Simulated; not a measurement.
# Pb2Br2FCl, a composed functional: a self-consistent calculation at fixed positions

Program: an electronic-structure code (development build), plane waves with its own PAW datasets. The cell is a crystal's, with a point defect. It was generated, and needn't be a real material.

## Input

Lengths are in Å, energies in eV and positions fractional. Keys for the starting density, mixing and convergence are left out.

```yaml
crystal:
  lattice:
    - [4.204105, 0.051659, 0.013843]
    - [0.051659, 4.386695, -0.018838]
    - [0.025136, -0.034206, 7.947377]
  atoms:
    - { symbol: Pb, position: [0.000817, 0.497904, 0.200193] }
    - { symbol: Pb, position: [0.512809, 0.00468, 0.809272] }
    - { symbol: Br, position: [0.98873, 0.493511, 0.653121] }
    - { symbol: Br, position: [0.506121, 0.003071, 0.350132] }
    - { symbol: F, position: [0.500467, 0.50631, 0.99862] }
    - { symbol: Cl, position: [0.011211, 0.012589, 0.999716] }
kpoints:
  mp_grid: { grid: [4, 4, 3], shift: [0.0, 0.5, 0.5] }
magnetization:
  spin_polarized: false
scf:
  occupations: { method: fermi_dirac }
  lower_state_search: "off"
hamiltonian:
  pseudopotentials: { kind: paw }
  xc:
    exchange: { pbe: { weight: 1.0, kappa: 0.697, mu: 0.1881 } }
    correlation: lyp
basis:
  ecutwfc: 420
```

## Result

- Free energy: -31080.7316 eV per cell, -5180.1219 eV per atom (its zero depends on the PAW datasets)
- Energy extrapolated to zero smearing: -31080.7316 eV per cell
- Valence electrons: 56
- k-points at the start of the run: 24
- Spin: not polarised

Electrons near each atom are the smooth valence density's integral over a sphere (radii in Å: Pb 1.40, Br 1.40, F 0.96, Cl 1.28). The spheres may overlap, only waves up to 11 Å⁻¹ are summed, and the values aren't ionic charges.

| Atom | Electrons |
|---|---|
| Pb 1 | 11.79 |
| Pb 2 | 11.85 |
| Br 3 | 6.06 |
| Br 4 | 6.06 |
| F 5 | 6.66 |
| Cl 6 | 6.37 |

Long-wave Fourier components of the smooth valence density, as its integral over the cell times exp(-iG·r), in electrons:

| h k l | d, Å | Re | Im |
|---|---|---|---|
| 0 0 1 | 7.947 | 14.2 | -0.08 |
| 0 1 0 | 4.386 | -1.27 | -0.85 |
| 1 0 0 | 4.203 | -1.33 | 0.90 |
| 0 0 2 | 3.974 | -6.40 | 1.03 |
| 0 1 -1 | 3.854 | -1.28 | -10.5 |
| 0 1 1 | 3.826 | -0.86 | 10.3 |
| 1 0 1 | 3.726 | -2.81 | -10.6 |
| 1 0 -1 | 3.705 | -1.18 | 10.0 |
| 1 1 0 | 3.072 | -12.0 | -0.17 |
| 1 -1 0 | 2.999 | -11.6 | 0.72 |
| 0 1 -2 | 2.958 | -1.41 | -14.2 |
| 0 1 2 | 2.932 | -1.37 | 14.5 |
| 1 0 2 | 2.897 | -3.03 | -14.9 |
| 1 0 -2 | 2.878 | -2.38 | 13.3 |

This state isn't known to be the ground state.
